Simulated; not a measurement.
# Se2CrCuS, PBE with spin-orbit coupling: a self-consistent calculation at fixed positions

Program: an electronic-structure code (development build), plane waves with its own PAW datasets. The cell is a crystal's, with a point defect. It was generated, and needn't be a real material.

## Input

Lengths are in Å, energies in eV and positions fractional. Keys for the starting density, mixing and convergence are left out.

```yaml
crystal:
  lattice:
    - [4.011099, 0.045163, -0.030546]
    - [-1.966437, 3.414936, 0.022753]
    - [-2.046165, 1.138428, 7.202516]
  atoms:
    - { symbol: Se, position: [0.271329, 0.74005, 0.783297] }
    - { symbol: Cr, position: [0.003991, 0.995478, 0.010821], spin: 3, spin_axis: [-0.27017, 0.15032, 0.95101] }
    - { symbol: Cu, position: [0.141966, 0.861035, 0.436869], spin: -1, spin_axis: [-0.27017, 0.15032, 0.95101] }
    - { symbol: Se, position: [0.730685, 0.257497, 0.217983] }
    - { symbol: S, position: [0.164109, 0.244841, 0.642846] }
kpoints:
  mp_grid: { grid: [5, 5, 3], shift: [0.5, 0.5, 0.0] }
magnetization:
  noncollinear: true
  spin_orbit: true
scf:
  occupations: { method: cold, width: 0.0735 }
hamiltonian:
  pseudopotentials: { kind: paw_fr }
  xc: pbe
basis:
  ecutwfc: 420
```

## Result

- Free energy: -21842.3786 eV per cell, -4368.4757 eV per atom (its zero depends on the PAW datasets)
- Energy extrapolated to zero smearing: -21842.3782 eV per cell
- Valence electrons: 71
- k-points at the start of the run: 75
- Spin: spinor wavefunctions
- Total spin moment of the cell: about (-3.0, -1.8, -0.4) μB

Electrons near each atom are the smooth valence density's integral over a sphere (radii in Å: Se 1.40, Cr 1.40, Cu 1.40, S 1.32). The spheres may overlap, only waves up to 11 Å⁻¹ are summed, and the values aren't ionic charges. The spin moments are the program's own, under a smooth weight round each atom that overlaps its neighbours', so an atom can show some of a neighbour's spin and they needn't add up to the total.

| Atom | Electrons | Spin moment (x, y, z), μB |
|---|---|---|
| Se 1 | 15.32 | 0.06, 0.04, 0.01 |
| Cr 2 | 12.85 | -2.74, -1.69, -0.39 |
| Cu 3 | 18.32 | 0.02, 0.01, 0.00 |
| Se 4 | 14.93 | 0.05, 0.03, 0.01 |
| S 5 | 5.57 | 0.06, 0.04, 0.01 |

Long-wave Fourier components of the smooth valence density, as its integral over the cell times exp(-iG·r), in electrons:

| h k l | d, Å | Re | Im |
|---|---|---|---|
| 0 0 1 | 7.184 | -0.99 | -3.85 |
| 0 0 2 | 3.592 | -1.60 | 6.56 |
| 1 0 0 | 3.447 | 18.4 | -14.7 |
| 1 -1 -1 | 3.395 | 17.5 | 9.70 |
| 0 1 0 | 3.392 | 18.7 | 8.79 |
| 1 0 -1 | 3.338 | -20.2 | 15.5 |
| 0 1 1 | 3.279 | -15.0 | -12.9 |
| 1 -1 0 | 3.254 | -12.9 | -13.5 |
| 1 0 1 | 2.920 | 17.4 | 8.05 |
| 1 -1 -2 | 2.914 | 16.2 | -5.42 |
| 0 1 -1 | 2.892 | 14.9 | -3.96 |
| 1 0 -2 | 2.731 | 3.01 | -11.4 |
| 0 1 2 | 2.693 | -1.80 | 13.2 |
| 1 -1 1 | 2.664 | -3.74 | 13.3 |

This state isn't known to be the ground state.
